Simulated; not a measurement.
# K2Al2Si2Cl8, PBE: a self-consistent calculation at fixed positions

Program: an electronic-structure code (development build), plane waves with its own PAW datasets. The cell is a known structure type with other elements put in, then strained and with its atoms displaced. It was generated, and needn't be a real material.

## Input

Lengths are in Å, energies in eV and positions fractional. Keys for the starting density, mixing and convergence are left out.

```yaml
crystal:
  lattice:
    - [6.362784, 0.170544, 0.178461]
    - [-3.033697, 5.544321, -0.113993]
    - [0.300593, -0.048162, 10.348638]
  atoms:
    - { symbol: K, position: [0.007807, 0.011513, 0.242182] }
    - { symbol: K, position: [0.996731, 0.001008, 0.74278] }
    - { symbol: Al, position: [0.333259, 0.669449, 0.052091] }
    - { symbol: Al, position: [0.66932, 0.334307, 0.547864] }
    - { symbol: Si, position: [0.335947, 0.660765, 0.427822] }
    - { symbol: Si, position: [0.669126, 0.336305, 0.931742] }
    - { symbol: Cl, position: [0.37856, 0.983295, 0.487918] }
    - { symbol: Cl, position: [0.401088, 0.382734, 0.986432] }
    - { symbol: Cl, position: [0.013635, 0.400433, 0.489504] }
    - { symbol: Cl, position: [0.615222, 0.016903, 0.988923] }
    - { symbol: Cl, position: [0.603544, 0.616163, 0.484742] }
    - { symbol: Cl, position: [0.999057, 0.605859, 0.990418] }
    - { symbol: Cl, position: [0.336848, 0.66624, 0.248965] }
    - { symbol: Cl, position: [0.666427, 0.333145, 0.75337] }
kpoints:
  mp_grid: { grid: [3, 3, 2], shift: [0.0, 0.5, 0.5] }
magnetization:
  spin_polarized: false
scf:
  occupations: { method: fermi_dirac }
  lower_state_search: "off"
hamiltonian:
  pseudopotentials: { kind: paw }
  xc: pbe
basis:
  ecutwfc: 420
```

## Result

- Free energy: -14051.3243 eV per cell, -1003.6660 eV per atom (its zero depends on the PAW datasets)
- Energy extrapolated to zero smearing: -14051.2116 eV per cell
- Valence electrons: 88
- k-points at the start of the run: 9
- Spin: not polarised

Electrons near each atom are the smooth valence density's integral over a sphere (radii in Å: K 1.40, Al 1.40, Si 1.40, Cl 1.28). The spheres may overlap, only waves up to 11 Å⁻¹ are summed, and the values aren't ionic charges.

| Atom | Electrons |
|---|---|
| K 1 | 7.80 |
| K 2 | 7.80 |
| Al 3 | 3.20 |
| Al 4 | 3.04 |
| Si 5 | 5.28 |
| Si 6 | 5.35 |
| Cl 7 | 6.49 |
| Cl 8 | 6.60 |
| Cl 9 | 6.53 |
| Cl 10 | 6.51 |
| Cl 11 | 6.54 |
| Cl 12 | 6.47 |
| Cl 13 | 6.71 |
| Cl 14 | 6.68 |

Long-wave Fourier components of the smooth valence density, as its integral over the cell times exp(-iG·r), in electrons:

| h k l | d, Å | Re | Im |
|---|---|---|---|
| 0 0 1 | 10.336 | 0.23 | -0.29 |
| 1 0 0 | 5.659 | -2.20 | -0.55 |
| 0 1 0 | 5.623 | -2.30 | -0.43 |
| 1 -1 0 | 5.406 | -2.25 | 0.24 |
| 0 0 2 | 5.168 | 14.0 | 5.70 |
| 1 0 1 | 5.062 | -12.8 | 2.88 |
| 0 1 -1 | 4.963 | -11.8 | -3.10 |
| 0 1 1 | 4.916 | 12.0 | -2.84 |
| 1 -1 1 | 4.901 | 11.6 | -2.97 |
| 1 0 -1 | 4.871 | 12.1 | 2.41 |
| 1 -1 -1 | 4.687 | -12.2 | -2.65 |
| 1 0 2 | 3.906 | -14.5 | -3.30 |
| 1 -1 2 | 3.841 | -14.7 | -2.78 |
| 0 1 -2 | 3.827 | -14.4 | 3.39 |

This state isn't known to be the ground state.
